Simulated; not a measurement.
# SnTiRu, PBE: a self-consistent calculation at fixed positions

Program: an electronic-structure code (development build), plane waves with its own PAW datasets. The cell is a known structure type with other elements put in, then strained and with its atoms displaced. It was generated, and needn't be a real material.

## Input

Lengths are in Å, energies in eV and positions fractional. Keys for the starting density, mixing and convergence are left out.

```yaml
crystal:
  lattice:
    - [-0.052042, 3.082256, 3.180209]
    - [3.077833, -0.036713, 3.16488]
    - [2.956068, 2.945162, 0.085051]
  atoms:
    - { symbol: Sn, position: [0.51259, 0.555535, 0.412528] }
    - { symbol: Ti, position: [0.228051, 0.217999, 0.324075] }
    - { symbol: Ru, position: [0.082426, 0.942569, 0.068431] }
kpoints:
  mp_grid: { grid: [5, 5, 5], shift: [0.5, 0.5, 0.0] }
magnetization:
  spin_polarized: false
scf:
  occupations: { method: fermi_dirac }
  lower_state_search: "off"
hamiltonian:
  pseudopotentials: { kind: paw }
  xc: pbe
basis:
  ecutwfc: 420
```

## Result

- Free energy: -14400.8060 eV per cell, -4800.2687 eV per atom (its zero depends on the PAW datasets)
- Energy extrapolated to zero smearing: -14400.7589 eV per cell
- Valence electrons: 42
- k-points at the start of the run: 63
- Spin: not polarised

Electrons near each atom are the smooth valence density's integral over a sphere (radii in Å: Sn 1.40, Ti 1.40, Ru 1.40). The spheres may overlap, only waves up to 11 Å⁻¹ are summed, and the values aren't ionic charges.

| Atom | Electrons |
|---|---|
| Sn 1 | 12.68 |
| Ti 2 | 11.35 |
| Ru 3 | 15.34 |

Long-wave Fourier components of the smooth valence density, as its integral over the cell times exp(-iG·r), in electrons:

| h k l | d, Å | Re | Im |
|---|---|---|---|
| 1 0 0 | 3.621 | 1.50 | -13.1 |
| 0 1 0 | 3.597 | 3.34 | -0.92 |
| 1 1 1 | 3.535 | 1.02 | 0.83 |
| 0 0 1 | 3.408 | -1.58 | -16.4 |
| 1 1 0 | 3.128 | 10.4 | -7.66 |
| 0 1 1 | 3.039 | 10.7 | 2.91 |
| 1 0 1 | 3.027 | 5.95 | -1.90 |
| 2 1 1 | 2.213 | 14.3 | -5.74 |
| 1 -1 0 | 2.209 | 15.4 | -4.00 |
| 1 2 1 | 2.206 | 17.6 | -2.44 |
| 1 0 -1 | 2.154 | 15.6 | -0.92 |
| 0 1 -1 | 2.140 | 12.2 | 3.38 |
| 1 1 2 | 2.085 | 11.8 | -4.66 |
| 2 2 1 | 1.895 | 0.25 | -6.48 |

This state isn't known to be the ground state.
